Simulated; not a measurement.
# F6IrYRb2, PBE: a self-consistent calculation at fixed positions

Program: an electronic-structure code (development build), plane waves with its own PAW datasets. The cell is a known structure type with other elements put in, then strained and with its atoms displaced. It was generated, and needn't be a real material.

## Input

Lengths are in Å, energies in eV and positions fractional. Keys for the starting density, mixing and convergence are left out.

```yaml
crystal:
  lattice:
    - [0.188557, 4.369843, 4.359239]
    - [4.566759, 0.012016, 4.53578]
    - [4.45956, 4.439185, 0.119214]
  atoms:
    - { symbol: F, position: [0.749598, 0.248068, 0.237231] }
    - { symbol: F, position: [0.242978, 0.755072, 0.226707] }
    - { symbol: F, position: [0.254297, 0.745568, 0.75104] }
    - { symbol: F, position: [0.788493, 0.221439, 0.755379] }
    - { symbol: F, position: [0.242528, 0.242959, 0.759019] }
    - { symbol: F, position: [0.742338, 0.770543, 0.231153] }
    - { symbol: Ir, position: [0.467921, 0.518293, 0.499192] }
    - { symbol: "Y", position: [0.993694, 0.008989, 0.996523] }
    - { symbol: Rb, position: [0.274747, 0.270375, 0.212136] }
    - { symbol: Rb, position: [0.757493, 0.746841, 0.725717] }
kpoints:
  mp_grid: { grid: [4, 4, 4], shift: [0.0, 0.0, 0.5] }
magnetization:
  spin_polarized: false
scf:
  occupations: { method: methfessel_paxton, width: 0.0215 }
  lower_state_search: "off"
hamiltonian:
  pseudopotentials: { kind: paw }
  xc: pbe
basis:
  ecutwfc: 420
```

## Result

- Free energy: -27175.0327 eV per cell, -2717.5033 eV per atom (its zero depends on the PAW datasets)
- Energy extrapolated to zero smearing: -27175.0327 eV per cell
- Valence electrons: 88
- k-points at the start of the run: 32
- Spin: not polarised

Electrons near each atom are the smooth valence density's integral over a sphere (radii in Å: F 0.96, Ir 1.40, Y 1.40, Rb 1.40). The spheres may overlap, only waves up to 11 Å⁻¹ are summed, and the values aren't ionic charges.

| Atom | Electrons |
|---|---|
| F 1 | 6.71 |
| F 2 | 6.74 |
| F 3 | 6.72 |
| F 4 | 6.75 |
| F 5 | 6.73 |
| F 6 | 6.71 |
| Ir 7 | 15.71 |
| Y 8 | 9.41 |
| Rb 9 | 7.46 |
| Rb 10 | 7.46 |

Long-wave Fourier components of the smooth valence density, as its integral over the cell times exp(-iG·r), in electrons:

| h k l | d, Å | Re | Im |
|---|---|---|---|
| 1 1 1 | 5.203 | -2.52 | -1.08 |
| 0 1 0 | 5.185 | -4.49 | 1.25 |
| 0 0 1 | 5.019 | -2.53 | 0.35 |
| 1 0 0 | 4.915 | -4.67 | -2.52 |
| 0 1 1 | 4.411 | 21.2 | -2.61 |
| 1 0 1 | 4.398 | 21.0 | 3.81 |
| 1 1 0 | 4.380 | 21.3 | 2.58 |
| 1 2 1 | 3.218 | 14.1 | -0.14 |
| 1 1 2 | 3.144 | 13.6 | 2.06 |
| 0 1 -1 | 3.125 | 13.5 | -3.38 |
| 1 -1 0 | 3.085 | 13.0 | 6.53 |
| 2 1 1 | 3.082 | 13.0 | 2.82 |
| 1 0 -1 | 3.009 | 12.1 | -1.71 |
| 1 2 2 | 2.719 | -5.00 | 0.01 |

This state isn't known to be the ground state.
